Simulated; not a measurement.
# Ba3Si2Ge2, BLYP: a self-consistent calculation at fixed positions

Program: an electronic-structure code (development build), plane waves with its own PAW datasets. The cell is a known structure type with other elements put in, at an estimated volume, with no exact symmetry. It was generated, and needn't be a real material.

## Input

Lengths are in Å, energies in eV and positions fractional. Keys for the starting density, mixing and convergence are left out.

```yaml
crystal:
  lattice:
    - [-0.16474874, -0.01230859, 5.03982536]
    - [4.24287433, 0.05025462, -0.13631254]
    - [2.32078087, 10.07476877, -2.61177257]
  atoms:
    - { symbol: Ba, position: [0.981153, 0.44349, 0.012771] }
    - { symbol: Si, position: [0.361626, 0.600544, 0.756317] }
    - { symbol: Si, position: [0.698261, 0.340234, 0.278613] }
    - { symbol: Ge, position: [0.480932, 0.976072, 0.905637] }
    - { symbol: Ge, position: [0.564977, 0.89012, 0.113723] }
    - { symbol: Ba, position: [0.217029, 0.828611, 0.389845] }
    - { symbol: Ba, position: [0.787141, 0.143022, 0.670534] }
kpoints:
  mp_grid: { grid: [4, 5, 2], shift: [0.0, 0.0, 0.0] }
magnetization:
  spin_polarized: false
scf:
  occupations: { method: methfessel_paxton, width: 0.0259 }
  lower_state_search: "off"
hamiltonian:
  pseudopotentials: { kind: paw }
  xc: blyp
basis:
  ecutwfc: 420
```

## Result

- Free energy: -27795.3510 eV per cell, -3970.7644 eV per atom (its zero depends on the PAW datasets)
- Energy extrapolated to zero smearing: -27795.3508 eV per cell
- Valence electrons: 66
- k-points at the start of the run: 22
- Spin: not polarised

Electrons near each atom are the smooth valence density's integral over a sphere (radii in Å: Ba 1.40, Si 1.40, Ge 1.40). The spheres may overlap, only waves up to 11 Å⁻¹ are summed, and the values aren't ionic charges.

| Atom | Electrons |
|---|---|
| Ba 1 | 7.44 |
| Si 2 | 3.19 |
| Si 3 | 3.08 |
| Ge 4 | 13.36 |
| Ge 5 | 13.26 |
| Ba 6 | 7.38 |
| Ba 7 | 7.43 |

Long-wave Fourier components of the smooth valence density, as its integral over the cell times exp(-iG·r), in electrons:

| h k l | d, Å | Re | Im |
|---|---|---|---|
| 0 0 1 | 10.041 | 18.7 | 0.18 |
| 0 0 2 | 5.021 | 5.01 | 0.28 |
| 1 0 -1 | 4.885 | -12.4 | 4.83 |
| 1 0 0 | 4.877 | -16.2 | 4.54 |
| 0 1 1 | 4.164 | 14.7 | 5.39 |
| 0 1 0 | 4.125 | 17.8 | 6.99 |
| 1 0 -2 | 4.029 | -13.4 | -1.95 |
| 1 0 1 | 4.015 | -13.6 | 3.75 |
| 0 1 2 | 3.617 | 0.64 | 4.65 |
| 0 1 -1 | 3.542 | 1.37 | 2.42 |
| 1 -1 -1 | 3.349 | -11.1 | 10.5 |
| 0 0 3 | 3.347 | 3.17 | -3.75 |
| 1 -1 -2 | 3.197 | -20.7 | 5.19 |
| 1 -1 0 | 3.157 | -24.3 | 11.0 |

This state isn't known to be the ground state.
